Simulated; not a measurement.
# Nd2Cu2O2SSe, PBE: a self-consistent calculation at fixed positions

Program: an electronic-structure code (development build), plane waves with its own PAW datasets. The cell is a crystal's, with a point defect. It was generated, and needn't be a real material.

## Input

Lengths are in Å, energies in eV and positions fractional. Keys for the starting density, mixing and convergence are left out.

```yaml
crystal:
  lattice:
    - [4.041114, 0.009274, -0.004464]
    - [0.009274, 4.074195, 0.020779]
    - [-0.0096, 0.044681, 8.691882]
  atoms:
    - { symbol: Nd, position: [0.245892, 0.263637, 0.144915] }
    - { symbol: Nd, position: [0.761465, 0.762186, 0.860419] }
    - { symbol: Cu, position: [0.24876, 0.740348, 0.490059] }
    - { symbol: Cu, position: [0.765428, 0.242514, 0.49584] }
    - { symbol: O, position: [0.258657, 0.746295, 0.003853] }
    - { symbol: O, position: [0.771702, 0.254836, 0.997105] }
    - { symbol: S, position: [0.209175, 0.226561, 0.657458] }
    - { symbol: Se, position: [0.759509, 0.775761, 0.337229] }
kpoints:
  mp_grid: { grid: [5, 5, 2], shift: [0.5, 0.5, 0.0] }
magnetization:
  spin_polarized: false
scf:
  occupations: { method: fermi_dirac }
  lower_state_search: "off"
hamiltonian:
  pseudopotentials: { kind: paw }
  xc: pbe
basis:
  ecutwfc: 420
```

## Result

- Free energy: -35425.1719 eV per cell, -4428.1465 eV per atom (its zero depends on the PAW datasets)
- Energy extrapolated to zero smearing: -35424.5471 eV per cell
- Valence electrons: 100
- k-points at the start of the run: 26
- Spin: not polarised

Electrons near each atom are the smooth valence density's integral over a sphere (radii in Å: Nd 1.40, Cu 1.40, O 0.95, S 1.32, Se 1.40). The spheres may overlap, only waves up to 11 Å⁻¹ are summed, and the values aren't ionic charges.

| Atom | Electrons |
|---|---|
| Nd 1 | 11.56 |
| Nd 2 | 11.53 |
| Cu 3 | 18.50 |
| Cu 4 | 18.57 |
| O 5 | 5.67 |
| O 6 | 5.67 |
| S 7 | 5.35 |
| Se 8 | 15.18 |

Long-wave Fourier components of the smooth valence density, as its integral over the cell times exp(-iG·r), in electrons:

| h k l | d, Å | Re | Im |
|---|---|---|---|
| 0 0 1 | 8.691 | -20.1 | -10.3 |
| 0 0 2 | 4.346 | 32.0 | 10.9 |
| 0 1 0 | 4.074 | 2.07 | 8.75 |
| 1 0 0 | 4.041 | 4.76 | 8.83 |
| 0 1 1 | 3.704 | -0.05 | -4.29 |
| 0 1 -1 | 3.674 | -2.79 | -3.94 |
| 1 0 -1 | 3.667 | -1.44 | -4.67 |
| 1 0 1 | 3.661 | -1.76 | -3.87 |
| 0 1 2 | 2.987 | -26.6 | -1.38 |
| 1 0 -2 | 2.963 | 25.0 | -3.91 |
| 0 1 -2 | 2.957 | 23.7 | -5.67 |
| 1 0 2 | 2.956 | -22.5 | -3.10 |
| 0 0 3 | 2.897 | -17.8 | -3.68 |
| 1 1 0 | 2.876 | 12.4 | 2.05 |

This state isn't known to be the ground state.
